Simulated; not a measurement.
# Ga2O2Cl2, Hartree-Fock: a self-consistent calculation at fixed positions

Program: an electronic-structure code (development build), plane waves with its own PAW datasets. The cell is a known structure type with other elements put in, at an estimated volume. It was generated, and needn't be a real material.

## Input

Lengths are in Å, energies in eV and positions fractional. Keys for the starting density, mixing and convergence are left out.

```yaml
crystal:
  lattice:
    - [3.689884, 0.0, 0.0]
    - [0.0, 3.679691, 0.0]
    - [0.0, 0.0, 7.818069]
  atoms:
    - { symbol: Ga, position: [0.0, 0.5, 0.07] }
    - { symbol: Ga, position: [0.5, 0.0, 0.93] }
    - { symbol: O, position: [0.0, 0.0, 0.94] }
    - { symbol: O, position: [0.5, 0.5, 0.06] }
    - { symbol: Cl, position: [0.0, 0.0, 0.3] }
    - { symbol: Cl, position: [0.5, 0.5, 0.7] }
kpoints:
  mp_grid: { grid: [3, 3, 2], shift: [0, 0, 0] }
magnetization:
  spin_polarized: false
scf:
  occupations: { method: gaussian, width: 0.149 }
hamiltonian:
  pseudopotentials: { kind: paw }
  xc: hf
basis:
  ecutwfc: 420
```

## Result

The hybrid ran on the mesh above. Its free energy and density were then corrected to a 5×5×3 mesh, by adding the change that a PBE run showed between the two meshes.

- Free energy: -10741.4159 eV per cell, -1790.2360 eV per atom (its zero depends on the PAW datasets)
- Valence electrons: 52
- k-points at the start of the run: 8
- Spin: not polarised

Electrons near each atom are the smooth valence density's integral over a sphere (radii in Å: Ga 1.40, O 0.95, Cl 1.28). The spheres may overlap, only waves up to 11 Å⁻¹ are summed, and the values aren't ionic charges.

| Atom | Electrons |
|---|---|
| Ga 1 | 12.53 |
| Ga 2 | 12.53 |
| O 3 | 5.96 |
| O 4 | 5.96 |
| Cl 5 | 6.26 |
| Cl 6 | 6.26 |

Long-wave Fourier components of the smooth valence density, as the integral over the cell of the density times exp(-iG·r), in electrons:

| h k l | d, Å | Re | Im |
|---|---|---|---|
| 0 0 1 | 7.818 | 28.3 | 0.00 |
| 0 0 2 | 3.909 | 12.5 | 0.00 |
| 1 0 1 | 3.337 | 0.00 | -12.0 |
| 1 0 -1 | 3.337 | 0.00 | 12.0 |
| 0 1 1 | 3.329 | 0.00 | 3.76 |
| 0 1 -1 | 3.329 | 0.00 | -3.76 |
| 1 0 2 | 2.683 | 0.00 | -4.00 |
| 1 0 -2 | 2.683 | 0.00 | 4.00 |
| 0 1 2 | 2.679 | 0.00 | 22.1 |
| 0 1 -2 | 2.679 | 0.00 | -22.1 |
| 0 0 3 | 2.606 | 12.0 | 0.00 |
| 1 1 0 | 2.606 | -2.59 | 0.00 |
| 1 -1 0 | 2.606 | -2.59 | 0.00 |
| 1 1 1 | 2.472 | -8.58 | 0.00 |

This state isn't known to be the ground state.
